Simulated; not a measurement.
# F6MgPd, r2SCAN with spin-orbit coupling: a self-consistent calculation at fixed positions

Program: an electronic-structure code (development build), plane waves with its own PAW datasets. The cell matches entry 1537398 of the Crystallography Open Database, at 0.997 times its volume per atom.

## Input

Lengths are in Å, energies in eV and positions fractional. Keys for the starting density, mixing and convergence are left out.

```yaml
crystal:
  lattice:
    - [2.487067, 4.307721, 0.0]
    - [-2.487067, 4.307721, 0.0]
    - [0.0, -2.871814, 4.488038]
  atoms:
    - { symbol: F, position: [0.244, 0.624, 0.775] }
    - { symbol: F, position: [0.907, 0.244, 0.775] }
    - { symbol: F, position: [0.624, 0.907, 0.775] }
    - { symbol: F, position: [0.756, 0.376, 0.225] }
    - { symbol: F, position: [0.093, 0.756, 0.225] }
    - { symbol: F, position: [0.376, 0.093, 0.225] }
    - { symbol: Mg, position: [0.5, 0.5, 0.5] }
    - { symbol: Pd, position: [0.0, 0.0, 0.0], spin: 1, spin_axis: [0.0, -0.53898, 0.84232] }
kpoints:
  mp_grid: { grid: [5, 5, 4], shift: [0.0, 0.0, 0.0] }
magnetization:
  noncollinear: true
  spin_orbit: true
scf:
  occupations: { method: fermi_dirac, width: 0.0365 }
hamiltonian:
  pseudopotentials: { kind: paw_fr }
  xc: r2scan
basis:
  ecutwfc: 500
```

## Result

- Free energy: -13764.0476 eV per cell, -1720.5059 eV per atom (its zero depends on the PAW datasets)
- Energy extrapolated to zero smearing: -13764.0476 eV per cell
- Valence electrons: 70
- k-points at the start of the run: 51
- Spin: spinor wavefunctions, with every site's spin moment under 0.01 μB

Electrons near each atom are the smooth valence density's integral over a sphere (radii in Å: F 0.96, Mg 1.40, Pd 1.40). The spheres may overlap, only waves up to 11 Å⁻¹ are summed, and the values aren't ionic charges.

| Atom | Electrons |
|---|---|
| F 1 | 6.78 |
| F 2 | 6.78 |
| F 3 | 6.78 |
| F 4 | 6.78 |
| F 5 | 6.78 |
| F 6 | 6.78 |
| Mg 7 | 9.31 |
| Pd 8 | 18.84 |

Long-wave Fourier components of the smooth valence density, as its integral over the cell times exp(-iG·r), in electrons:

| h k l | d, Å | Re | Im |
|---|---|---|---|
| 0 0 1 | 4.488 | 12.0 | 0.00 |
| 0 1 0 | 4.103 | 7.72 | 0.00 |
| 1 0 0 | 4.103 | 7.72 | 0.00 |
| 1 1 -1 | 4.103 | 7.72 | 0.00 |
| 0 1 -1 | 3.628 | 23.5 | 0.00 |
| 1 0 -1 | 3.628 | 23.5 | 0.00 |
| 1 1 0 | 3.628 | 23.5 | 0.00 |
| 0 1 1 | 2.652 | 14.5 | 0.00 |
| 1 0 1 | 2.652 | 14.5 | 0.00 |
| 1 1 -2 | 2.652 | 14.5 | 0.00 |
| 1 -1 0 | 2.487 | 1.99 | 0.00 |
| 1 2 -1 | 2.487 | 1.99 | 0.00 |
| 2 1 -1 | 2.487 | 1.99 | 0.00 |
| 0 1 -2 | 2.283 | 1.82 | 0.00 |

This state isn't known to be the ground state.
